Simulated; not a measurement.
# GdB2Co2, PBEsol with spin-orbit coupling: a self-consistent calculation at fixed positions

Program: an electronic-structure code (development build), plane waves with its own PAW datasets. The cell is a known structure type with other elements put in, at an estimated volume. It was generated, and needn't be a real material.

## Input

Lengths are in Å, energies in eV and positions fractional. Keys for the starting density, mixing and convergence are left out.

```yaml
crystal:
  lattice:
    - [0.0, 3.66034571, 0.0]
    - [3.66034571, 0.0, 0.0]
    - [1.83017286, 1.83017286, -4.59137455]
  atoms:
    - { symbol: Gd, position: [0.0, 0.0, 0.0], spin: 7, spin_axis: [0.34724, 0.34724, -0.87112] }
    - { symbol: B, position: [0.38, 0.38, 0.24] }
    - { symbol: B, position: [0.62, 0.62, 0.76] }
    - { symbol: Co, position: [0.75, 0.25, 0.5], spin: 3, spin_axis: [0.34724, 0.34724, -0.87112] }
    - { symbol: Co, position: [0.25, 0.75, 0.5], spin: 3, spin_axis: [0.34724, 0.34724, -0.87112] }
kpoints:
  mp_grid: { grid: [5, 5, 4], shift: [0.0, 0.0, 0.5] }
magnetization:
  noncollinear: true
  spin_orbit: true
scf:
  occupations: { method: fermi_dirac }
hamiltonian:
  pseudopotentials: { kind: paw_fr }
  xc: pbesol
basis:
  ecutwfc: 420
```

## Result

- Free energy: -19731.8997 eV per cell, -3946.3799 eV per atom (its zero depends on the PAW datasets)
- Energy extrapolated to zero smearing: -19731.8478 eV per cell
- Valence electrons: 58
- k-points at the start of the run: 30
- Spin: spinor wavefunctions
- Total spin moment of the cell: about (5.0, 5.0, -0.2) μB

Electrons near each atom are the smooth valence density's integral over a sphere (radii in Å: Gd 1.40, B 1.15, Co 1.39). The spheres may overlap, only waves up to 11 Å⁻¹ are summed, and the values aren't ionic charges. The spin moments are the program's own, under a smooth weight round each atom that overlaps its neighbours', so an atom can show some of a neighbour's spin and they needn't add up to the total.

| Atom | Electrons | Spin moment (x, y, z), μB |
|---|---|---|
| Gd 1 | 15.80 | 4.67, 4.67, -0.17 |
| B 2 | 2.71 | 0.01, 0.01, 0.00 |
| B 3 | 2.71 | 0.01, 0.01, 0.00 |
| Co 4 | 17.06 | 0.02, 0.02, 0.00 |
| Co 5 | 17.06 | 0.02, 0.02, 0.00 |

Long-wave Fourier components of the smooth valence density, as its integral over the cell times exp(-iG·r), in electrons:

| h k l | d, Å | Re | Im |
|---|---|---|---|
| 0 0 1 | 4.591 | -15.6 | 0.00 |
| 0 1 1 | 3.400 | 9.17 | 0.00 |
| 1 0 1 | 3.400 | 9.17 | 0.00 |
| 0 1 0 | 3.400 | 9.17 | 0.00 |
| 1 0 0 | 3.400 | 9.17 | 0.00 |
| 1 1 1 | 2.588 | -12.1 | 0.00 |
| 1 -1 0 | 2.588 | -12.1 | 0.00 |
| 0 1 2 | 2.348 | 9.11 | 0.00 |
| 1 0 2 | 2.348 | 9.11 | 0.00 |
| 0 1 -1 | 2.348 | 9.11 | 0.00 |
| 1 0 -1 | 2.348 | 9.11 | 0.00 |
| 0 0 2 | 2.296 | 27.5 | 0.00 |
| 1 1 2 | 2.255 | 28.7 | 0.00 |
| 1 -1 1 | 2.255 | 28.7 | 0.00 |

This state isn't known to be the ground state.
